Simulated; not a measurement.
# SeGd, PBE: a self-consistent calculation at fixed positions

Program: an electronic-structure code (development build), plane waves with its own PAW datasets. The cell is a known structure type with other elements put in, at an estimated volume. It was generated, and needn't be a real material.

## Input

Lengths are in Å, energies in eV and positions fractional. Keys for the starting density, mixing and convergence are left out.

```yaml
crystal:
  lattice:
    - [0.0, 3.019652, 3.019652]
    - [3.019652, 0.0, 3.019652]
    - [3.019652, 3.019652, 0.0]
  atoms:
    - { symbol: Se, position: [0.5, 0.5, 0.5] }
    - { symbol: Gd, position: [0.0, 0.0, 0.0] }
kpoints:
  mp_grid: { grid: [5, 5, 5], shift: [0.0, 0.0, 0.0] }
magnetization:
  spin_polarized: false
scf:
  occupations: { method: gaussian, width: 0.1208 }
  lower_state_search: "off"
hamiltonian:
  pseudopotentials: { kind: paw }
  xc: pbe
basis:
  ecutwfc: 420
```

## Result

- Free energy: -14797.9466 eV per cell, -7398.9733 eV per atom (its zero depends on the PAW datasets)
- Energy extrapolated to zero smearing: -14797.8149 eV per cell
- Valence electrons: 34
- k-points at the start of the run: 10
- Spin: not polarised

Electrons near each atom are the smooth valence density's integral over a sphere (radii in Å: Se 1.40, Gd 1.40). The spheres may overlap, only waves up to 11 Å⁻¹ are summed, and the values aren't ionic charges.

| Atom | Electrons |
|---|---|
| Se 1 | 15.13 |
| Gd 2 | 15.81 |

Long-wave Fourier components of the smooth valence density, as its integral over the cell times exp(-iG·r), in electrons:

| h k l | d, Å | Re | Im |
|---|---|---|---|
| 0 0 1 | 3.487 | -0.12 | 0.00 |
| 0 1 0 | 3.487 | -0.12 | 0.00 |
| 1 0 0 | 3.487 | -0.12 | 0.00 |
| 1 1 1 | 3.487 | -0.12 | 0.00 |
| 0 1 1 | 3.020 | 21.6 | 0.00 |
| 1 0 1 | 3.020 | 21.6 | 0.00 |
| 1 1 0 | 3.020 | 21.6 | 0.00 |
| 1 2 1 | 2.135 | 15.6 | 0.00 |
| 2 1 1 | 2.135 | 15.6 | 0.00 |
| 0 1 -1 | 2.135 | 15.6 | 0.00 |
| 1 0 -1 | 2.135 | 15.6 | 0.00 |
| 1 1 2 | 2.135 | 15.6 | 0.00 |
| 1 -1 0 | 2.135 | 15.6 | 0.00 |
| 0 1 2 | 1.821 | -1.27 | 0.00 |

A later search on this cell and these settings reached a state 16 meV per atom lower, so the state above isn't the ground state.
